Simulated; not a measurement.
# I6Si2, PBE: a self-consistent calculation at fixed positions

Program: an electronic-structure code (development build), plane waves with its own PAW datasets. The cell is strained, with displaced atoms. It was generated, and needn't be a real material.

## Input

Lengths are in Å, energies in eV and positions fractional. Keys for the starting density, mixing and convergence are left out.

```yaml
crystal:
  lattice:
    - [7.130291, -0.036924, 0.103209]
    - [-3.597122, 6.270857, 0.059078]
    - [-3.468828, 2.235063, 7.507511]
  atoms:
    - { symbol: I, position: [0.417784, 0.295262, 0.252817] }
    - { symbol: I, position: [0.764266, 0.94101, 0.296008] }
    - { symbol: I, position: [0.08011, 0.621048, 0.262495] }
    - { symbol: I, position: [0.613543, 0.79928, 0.714663] }
    - { symbol: I, position: [0.248071, 0.115035, 0.713961] }
    - { symbol: I, position: [0.938121, 0.410305, 0.751762] }
    - { symbol: Si, position: [0.053876, 0.936402, 0.17367] }
    - { symbol: Si, position: [0.91878, 0.010365, 0.835168] }
kpoints:
  mp_grid: { grid: [3, 3, 3], shift: [0.0, 0.5, 0.0] }
magnetization:
  spin_polarized: false
scf:
  occupations: { method: fermi_dirac }
  lower_state_search: "off"
hamiltonian:
  pseudopotentials: { kind: paw }
  xc: pbe
basis:
  ecutwfc: 420
```

## Result

- Free energy: -46349.2754 eV per cell, -5793.6594 eV per atom (its zero depends on the PAW datasets)
- Energy extrapolated to zero smearing: -46349.2754 eV per cell
- Valence electrons: 110
- k-points at the start of the run: 14
- Spin: not polarised

Electrons near each atom are the smooth valence density's integral over a sphere (radii in Å: I 1.40, Si 1.40). The spheres may overlap, only waves up to 11 Å⁻¹ are summed, and the values aren't ionic charges.

| Atom | Electrons |
|---|---|
| I 1 | 15.03 |
| I 2 | 15.05 |
| I 3 | 15.28 |
| I 4 | 15.32 |
| I 5 | 15.07 |
| I 6 | 15.09 |
| Si 7 | 3.49 |
| Si 8 | 3.70 |

Long-wave Fourier components of the smooth valence density, as its integral over the cell times exp(-iG·r), in electrons:

| h k l | d, Å | Re | Im |
|---|---|---|---|
| 0 0 1 | 7.516 | -9.40 | -0.12 |
| 1 0 0 | 6.010 | 9.16 | 1.21 |
| 1 -1 -1 | 5.986 | 6.83 | -1.99 |
| 0 1 0 | 5.968 | 7.34 | -1.55 |
| 0 1 1 | 5.550 | 1.79 | 1.63 |
| 1 -1 0 | 5.465 | 8.01 | 3.84 |
| 1 0 -1 | 5.313 | 6.08 | -3.43 |
| 1 0 1 | 4.250 | 0.69 | -0.43 |
| 1 -1 -2 | 4.162 | 3.57 | 2.79 |
| 0 1 -1 | 4.114 | -8.79 | -5.99 |
| 0 0 2 | 3.758 | -68.6 | -1.16 |
| 0 1 2 | 3.720 | -1.39 | 1.70 |
| 1 -1 1 | 3.665 | -9.35 | -4.43 |
| 1 -2 -1 | 3.614 | -43.0 | -14.9 |

This state isn't known to be the ground state.
